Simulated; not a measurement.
# Ga2AgS4, a composed functional: a self-consistent calculation at fixed positions

Program: an electronic-structure code (development build), plane waves with its own PAW datasets. The cell is a known structure type with other elements put in, at an estimated volume. It was generated, and needn't be a real material.

## Input

Lengths are in Å, energies in eV and positions fractional. Keys for the starting density, mixing and convergence are left out.

```yaml
crystal:
  lattice:
    - [0.0, 5.591477, 0.0]
    - [5.591477, 0.0, 0.0]
    - [2.795738, 2.795738, -5.050981]
  atoms:
    - { symbol: Ga, position: [0.5, 0.5, 0.0] }
    - { symbol: Ga, position: [0.75, 0.25, 0.5] }
    - { symbol: Ag, position: [0.0, 0.0, 0.0] }
    - { symbol: S, position: [0.4, 0.41, 0.72] }
    - { symbol: S, position: [0.59, 0.12, 0.28] }
    - { symbol: S, position: [0.88, 0.87, 0.72] }
    - { symbol: S, position: [0.13, 0.6, 0.28] }
kpoints:
  mp_grid: { grid: [2, 2, 2], shift: [0, 0, 0] }
magnetization:
  spin_polarized: false
scf:
  occupations: { method: cold, width: 0.1876 }
hamiltonian:
  pseudopotentials: { kind: paw }
  xc:
    exchange: hjs_pbesol
    correlation: pbesol
    exx: { coeff: 0.19, omega: 0.286 }
basis:
  ecutwfc: 420
```

## Result

The hybrid ran on the mesh above. Its free energy and density were then corrected to a 4×4×4 mesh, by adding the change that a PBEsol run showed between the two meshes.

- Free energy: -18602.4041 eV per cell, -2657.4863 eV per atom (its zero depends on the PAW datasets)
- Valence electrons: 69
- k-points at the start of the run: 4
- Spin: not polarised

Electrons near each atom are the smooth valence density's integral over a sphere (radii in Å: Ga 1.40, Ag 1.40, S 1.32). The spheres may overlap, only waves up to 11 Å⁻¹ are summed, and the values aren't ionic charges.

| Atom | Electrons |
|---|---|
| Ga 1 | 12.15 |
| Ga 2 | 12.25 |
| Ag 3 | 18.06 |
| S 4 | 5.29 |
| S 5 | 5.29 |
| S 6 | 5.29 |
| S 7 | 5.29 |

Long-wave Fourier components of the smooth valence density, as its integral over the cell times exp(-iG·r), in electrons:

| h k l | d, Å | Re | Im |
|---|---|---|---|
| 0 0 1 | 5.051 | 12.8 | 0.00 |
| 0 1 0 | 4.892 | 4.04 | -10.5 |
| 0 1 1 | 4.892 | 4.04 | 10.5 |
| 1 0 0 | 4.892 | 4.04 | 10.5 |
| 1 0 1 | 4.892 | 4.04 | -10.5 |
| 1 1 1 | 3.954 | 14.8 | 0.00 |
| 1 -1 0 | 3.954 | 14.8 | 0.00 |
| 1 1 0 | 3.113 | 31.3 | 10.8 |
| 1 1 2 | 3.113 | 31.3 | -10.8 |
| 1 -1 1 | 3.113 | 31.3 | 10.8 |
| 1 -1 -1 | 3.113 | 31.3 | -10.8 |
| 0 1 2 | 2.885 | 4.29 | -8.86 |
| 0 1 -1 | 2.885 | 4.29 | 8.86 |
| 1 0 2 | 2.885 | 4.29 | 8.86 |

This state isn't known to be the ground state.
